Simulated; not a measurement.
# Sb2Se2I2, HSE06: a self-consistent calculation at fixed positions

Program: an electronic-structure code (development build), plane waves with its own PAW datasets. The cell is a known structure type with other elements put in, at an estimated volume. It was generated, and needn't be a real material.

## Input

Lengths are in Å, energies in eV and positions fractional. Keys for the starting density, mixing and convergence are left out.

```yaml
crystal:
  lattice:
    - [7.472756, 0.0, 0.0]
    - [0.403864, 5.888473, 3.880937]
    - [-1.163025, -1.002672, 3.880937]
  atoms:
    - { symbol: Sb, position: [0.75337, 0.51507, 0.61913] }
    - { symbol: Sb, position: [0.24663, 0.48493, 0.38087] }
    - { symbol: Se, position: [0.09445, 0.25352, 0.92048] }
    - { symbol: Se, position: [0.90555, 0.74648, 0.07952] }
    - { symbol: I, position: [0.63647, 0.20036, 0.21804] }
    - { symbol: I, position: [0.36353, 0.79964, 0.78196] }
kpoints:
  mp_grid: { grid: [2, 2, 3], shift: [0, 0, 0] }
magnetization:
  spin_polarized: false
scf:
  occupations: { method: fermi_dirac }
hamiltonian:
  pseudopotentials: { kind: paw }
  xc: hse06
basis:
  ecutwfc: 420
```

## Result

The hybrid ran on the mesh above. Its free energy and density were then corrected to a 3×3×5 mesh, by adding the change that a PBE run showed between the two meshes.

- Free energy: -38955.0410 eV per cell, -6492.5068 eV per atom (its zero depends on the PAW datasets)
- Valence electrons: 96
- k-points at the start of the run: 8
- Spin: not polarised

Electrons near each atom are the smooth valence density's integral over a sphere (radii in Å: Sb 1.40, Se 1.40, I 1.40). The spheres may overlap, only waves up to 11 Å⁻¹ are summed, and the values aren't ionic charges.

| Atom | Electrons |
|---|---|
| Sb 1 | 12.73 |
| Sb 2 | 12.73 |
| Se 3 | 14.83 |
| Se 4 | 14.83 |
| I 5 | 15.05 |
| I 6 | 15.05 |

Long-wave Fourier components of the smooth valence density, as the integral over the cell of the density times exp(-iG·r), in electrons:

| h k l | d, Å | Re | Im |
|---|---|---|---|
| 1 0 0 | 7.094 | 5.06 | 0.00 |
| 0 1 0 | 6.672 | -17.3 | 0.00 |
| 1 1 0 | 5.276 | -4.15 | 0.00 |
| 1 -1 0 | 4.529 | -8.33 | 0.00 |
| 1 0 -1 | 3.881 | 4.07 | 0.00 |
| 0 1 1 | 3.881 | 4.07 | 0.00 |
| 0 0 1 | 3.792 | 11.4 | 0.00 |
| 1 -1 -1 | 3.789 | 11.4 | 0.00 |
| 2 0 0 | 3.547 | -14.0 | 0.00 |
| 2 1 0 | 3.350 | -24.7 | 0.00 |
| 0 2 0 | 3.336 | -22.3 | 0.00 |
| 1 2 0 | 3.212 | 6.64 | 0.00 |
| 1 1 1 | 3.118 | 30.8 | 0.00 |
| 2 0 -1 | 3.116 | 30.7 | 0.00 |

This state isn't known to be the ground state.
